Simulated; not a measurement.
# In8Sr4Te16, r2SCAN: a self-consistent calculation at fixed positions

Program: an electronic-structure code (development build), plane waves with its own PAW datasets. The cell is strained, with displaced atoms. It was generated, and needn't be a real material.

## Input

Lengths are in Å, energies in eV and positions fractional. Keys for the starting density, mixing and convergence are left out.

```yaml
crystal:
  lattice:
    - [10.153666, 5.720971, -0.120731]
    - [3.323953, -5.615526, 0.026731]
    - [0.081128, 0.100575, -11.350337]
  atoms:
    - { symbol: In, position: [0.120599, 0.628507, 0.002736] }
    - { symbol: In, position: [0.611293, 0.12963, 0.016153] }
    - { symbol: In, position: [0.388651, 0.833432, 0.98077] }
    - { symbol: In, position: [0.891284, 0.342053, 0.995695] }
    - { symbol: In, position: [0.390872, 0.849522, 0.513183] }
    - { symbol: In, position: [0.870624, 0.380839, 0.484594] }
    - { symbol: In, position: [0.119517, 0.649617, 0.508019] }
    - { symbol: In, position: [0.628708, 0.160168, 0.50652] }
    - { symbol: Sr, position: [0.243806, 0.29094, 0.7632] }
    - { symbol: Sr, position: [0.747302, 0.768259, 0.753598] }
    - { symbol: Sr, position: [0.215978, 0.24865, 0.26673] }
    - { symbol: Sr, position: [0.739343, 0.786674, 0.25813] }
    - { symbol: Te, position: [0.340558, 0.482325, 0.970955] }
    - { symbol: Te, position: [0.829005, 0.97975, 0.00244] }
    - { symbol: Te, position: [0.161127, 0.03186, 0.003719] }
    - { symbol: Te, position: [0.648835, 0.536559, 0.982533] }
    - { symbol: Te, position: [0.390955, 0.228223, 0.492561] }
    - { symbol: Te, position: [0.894961, 0.791651, 0.495401] }
    - { symbol: Te, position: [0.102283, 0.229692, 0.503242] }
    - { symbol: Te, position: [0.59157, 0.782086, 0.500093] }
    - { symbol: Te, position: [0.273816, 0.754961, 0.688762] }
    - { symbol: Te, position: [0.755549, 0.270403, 0.695133] }
    - { symbol: Te, position: [0.995692, 0.534442, 0.834045] }
    - { symbol: Te, position: [0.523297, 0.999716, 0.820007] }
    - { symbol: Te, position: [0.251561, 0.714484, 0.308188] }
    - { symbol: Te, position: [0.771052, 0.241704, 0.312786] }
    - { symbol: Te, position: [0.985293, 0.503089, 0.191102] }
    - { symbol: Te, position: [0.493636, 0.007545, 0.188857] }
kpoints:
  mp_grid: { grid: [2, 3, 2], shift: [0.5, 0.5, 0.0] }
magnetization:
  spin_polarized: false
scf:
  occupations: { method: fermi_dirac }
  lower_state_search: "off"
hamiltonian:
  pseudopotentials: { kind: paw }
  xc: r2scan
basis:
  ecutwfc: 500
```

## Result

- Free energy: -171047.9794 eV per cell, -6108.8564 eV per atom (its zero depends on the PAW datasets)
- Energy extrapolated to zero smearing: -171047.9789 eV per cell
- Valence electrons: 400
- k-points at the start of the run: 6
- Spin: not polarised

Electrons near each atom are the smooth valence density's integral over a sphere (radii in Å: In 1.40, Sr 1.40, Te 1.40). The spheres may overlap, only waves up to 11 Å⁻¹ are summed, and the values aren't ionic charges.

| Atom | Electrons |
|---|---|
| In 1 | 11.69 |
| In 2 | 11.73 |
| In 3 | 11.70 |
| In 4 | 11.70 |
| In 5 | 11.95 |
| In 6 | 11.65 |
| In 7 | 11.49 |
| In 8 | 11.64 |
| Sr 9 | 8.05 |
| Sr 10 | 8.05 |
| Sr 11 | 8.06 |
| Sr 12 | 8.03 |
| Te 13 | 14.43 |
| Te 14 | 14.35 |
| Te 15 | 14.23 |
| Te 16 | 14.21 |
| Te 17 | 14.33 |
| Te 18 | 14.24 |
| Te 19 | 14.26 |
| Te 20 | 14.51 |
| Te 21 | 14.32 |
| Te 22 | 14.22 |
| Te 23 | 14.39 |
| Te 24 | 14.34 |
| Te 25 | 14.20 |
| Te 26 | 14.35 |
| Te 27 | 14.25 |
| Te 28 | 14.27 |

Long-wave Fourier components of the smooth valence density, as the integral over the cell of the density times exp(-iG·r), in electrons:

| h k l | d, Å | Re | Im |
|---|---|---|---|
| 1 0 0 | 11.650 | -1.48 | 3.38 |
| 0 0 1 | 11.348 | 2.45 | 3.12 |
| 1 0 1 | 8.216 | 1.38 | -8.08 |
| 1 0 -1 | 8.044 | -1.85 | 8.95 |
| 0 1 0 | 6.524 | 4.71 | 3.83 |
| 2 0 0 | 5.825 | -29.0 | 3.17 |
| 1 1 0 | 5.745 | -33.9 | 2.46 |
| 0 1 -1 | 5.677 | -1.18 | 6.16 |
| 0 0 2 | 5.674 | 87.5 | 15.4 |
| 1 -1 0 | 5.641 | -93.2 | 17.5 |
| 0 1 1 | 5.635 | -14.0 | -2.87 |
| 2 0 1 | 5.227 | 8.54 | -8.70 |
| 1 0 2 | 5.144 | -0.96 | -1.00 |
| 2 0 -1 | 5.138 | 7.34 | -2.26 |

This state isn't known to be the ground state.
